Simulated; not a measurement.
# CuBa15O16, r2SCAN: a self-consistent calculation at fixed positions

Program: an electronic-structure code (development build), plane waves with its own PAW datasets. The cell is a crystal's, with a point defect. It was generated, and needn't be a real material.

## Input

Lengths are in Å, energies in eV and positions fractional. Keys for the starting density, mixing and convergence are left out.

```yaml
crystal:
  lattice:
    - [-5.48779254, 5.48779254, 5.48779254]
    - [5.48779254, -5.48779254, 5.48779254]
    - [5.48779254, 5.48779254, -5.48779254]
  atoms:
    - { symbol: Cu, position: [0.0, 0.0, 0.0], spin: 2.0 }
    - { symbol: Ba, position: [0.0, 0.25, 0.75] }
    - { symbol: Ba, position: [0.0, 0.5, 0.5] }
    - { symbol: Ba, position: [0.0, 0.75, 0.25] }
    - { symbol: Ba, position: [0.25, 0.0, 0.75] }
    - { symbol: Ba, position: [0.25, 0.25, 0.5] }
    - { symbol: Ba, position: [0.25, 0.5, 0.25] }
    - { symbol: Ba, position: [0.25, 0.75, 0.0] }
    - { symbol: Ba, position: [0.5, 0.0, 0.5] }
    - { symbol: Ba, position: [0.5, 0.25, 0.25] }
    - { symbol: Ba, position: [0.5, 0.5, 0.0] }
    - { symbol: Ba, position: [0.5, 0.75, 0.75] }
    - { symbol: Ba, position: [0.75, 0.0, 0.25] }
    - { symbol: Ba, position: [0.75, 0.25, 0.0] }
    - { symbol: Ba, position: [0.75, 0.5, 0.75] }
    - { symbol: Ba, position: [0.75, 0.75, 0.5] }
    - { symbol: O, position: [0.5, 0.5, 0.5] }
    - { symbol: O, position: [0.5, 0.75, 0.25] }
    - { symbol: O, position: [0.5, 0.0, 0.0] }
    - { symbol: O, position: [0.5, 0.25, 0.75] }
    - { symbol: O, position: [0.75, 0.5, 0.25] }
    - { symbol: O, position: [0.744306697, 0.744306697, 0.0] }
    - { symbol: O, position: [0.744306697, 0.0, 0.744306697] }
    - { symbol: O, position: [0.75, 0.25, 0.5] }
    - { symbol: O, position: [0.0, 0.5, 0.0] }
    - { symbol: O, position: [0.0, 0.744306697, 0.744306697] }
    - { symbol: O, position: [0.0, 0.0, 0.5] }
    - { symbol: O, position: [0.0, 0.255693303, 0.255693303] }
    - { symbol: O, position: [0.25, 0.5, 0.75] }
    - { symbol: O, position: [0.25, 0.75, 0.5] }
    - { symbol: O, position: [0.255693303, 0.0, 0.255693303] }
    - { symbol: O, position: [0.255693303, 0.255693303, 0.0] }
kpoints:
  mp_grid: { grid: [3, 3, 3], shift: [0.0, 0.0, 0.0] }
magnetization:
  spin_polarized: true
scf:
  occupations: { method: fermi_dirac }
hamiltonian:
  pseudopotentials: { kind: paw }
  xc: r2scan
basis:
  ecutwfc: 500
total_charge: 1
```

## Result

- Free energy: -105243.3353 eV per cell, -3288.8542 eV per atom (its zero depends on the PAW datasets)
- Energy extrapolated to zero smearing: -105243.1133 eV per cell
- Valence electrons: 264
- k-points at the start of the run: 4
- Spin: collinear

Electrons near each atom are the smooth valence density's integral over a sphere (radii in Å: Cu 1.40, Ba 1.40, O 0.95). The spheres may overlap, only waves up to 11 Å⁻¹ are summed, and the values aren't ionic charges. The spin moments are the program's own, from other spheres that don't overlap.

| Atom | Electrons | Spin moment, μB |
|---|---|---|
| Cu 1 | 17.69 | 0.29 |
| Ba 2 | 7.41 | 0.00 |
| Ba 3 | 7.43 | 0.01 |
| Ba 4 | 7.41 | 0.00 |
| Ba 5 | 7.41 | 0.00 |
| Ba 6 | 7.41 | 0.00 |
| Ba 7 | 7.41 | 0.00 |
| Ba 8 | 7.41 | 0.00 |
| Ba 9 | 7.43 | 0.01 |
| Ba 10 | 7.41 | 0.00 |
| Ba 11 | 7.43 | 0.01 |
| Ba 12 | 7.41 | 0.00 |
| Ba 13 | 7.41 | 0.00 |
| Ba 14 | 7.41 | 0.00 |
| Ba 15 | 7.41 | 0.00 |
| Ba 16 | 7.41 | 0.00 |
| O 17 | 5.61 | 0.01 |
| O 18 | 5.61 | 0.01 |
| O 19 | 5.61 | 0.01 |
| O 20 | 5.61 | 0.01 |
| O 21 | 5.61 | 0.01 |
| O 22 | 5.56 | 0.13 |
| O 23 | 5.56 | 0.13 |
| O 24 | 5.61 | 0.01 |
| O 25 | 5.61 | 0.01 |
| O 26 | 5.56 | 0.13 |
| O 27 | 5.61 | 0.01 |
| O 28 | 5.56 | 0.13 |
| O 29 | 5.61 | 0.01 |
| O 30 | 5.61 | 0.01 |
| O 31 | 5.56 | 0.13 |
| O 32 | 5.56 | 0.13 |

Long-wave Fourier components of the smooth valence density, as its integral over the cell times exp(-iG·r), in electrons:

| h k l | d, Å | Re | Im |
|---|---|---|---|
| 1 0 -1 | 7.761 | 8.97 | 0.00 |
| 1 -1 0 | 7.761 | 8.97 | 0.00 |
| 0 0 1 | 7.761 | 8.97 | 0.00 |
| 0 1 0 | 7.761 | 8.97 | 0.00 |
| 0 1 -1 | 7.761 | 8.97 | 0.00 |
| 1 0 0 | 7.761 | 8.97 | 0.00 |
| 1 1 -1 | 5.488 | 10.3 | 0.00 |
| 1 -1 1 | 5.488 | 10.3 | 0.00 |
| 1 -1 -1 | 5.488 | 10.3 | 0.00 |
| 2 -1 -1 | 4.481 | 9.96 | 0.00 |
| 0 1 1 | 4.481 | 9.96 | 0.00 |
| 0 1 -2 | 4.481 | 9.96 | 0.00 |
| 0 2 -1 | 4.481 | 9.96 | 0.00 |
| 1 0 1 | 4.481 | 9.96 | 0.00 |

This state isn't known to be the ground state.
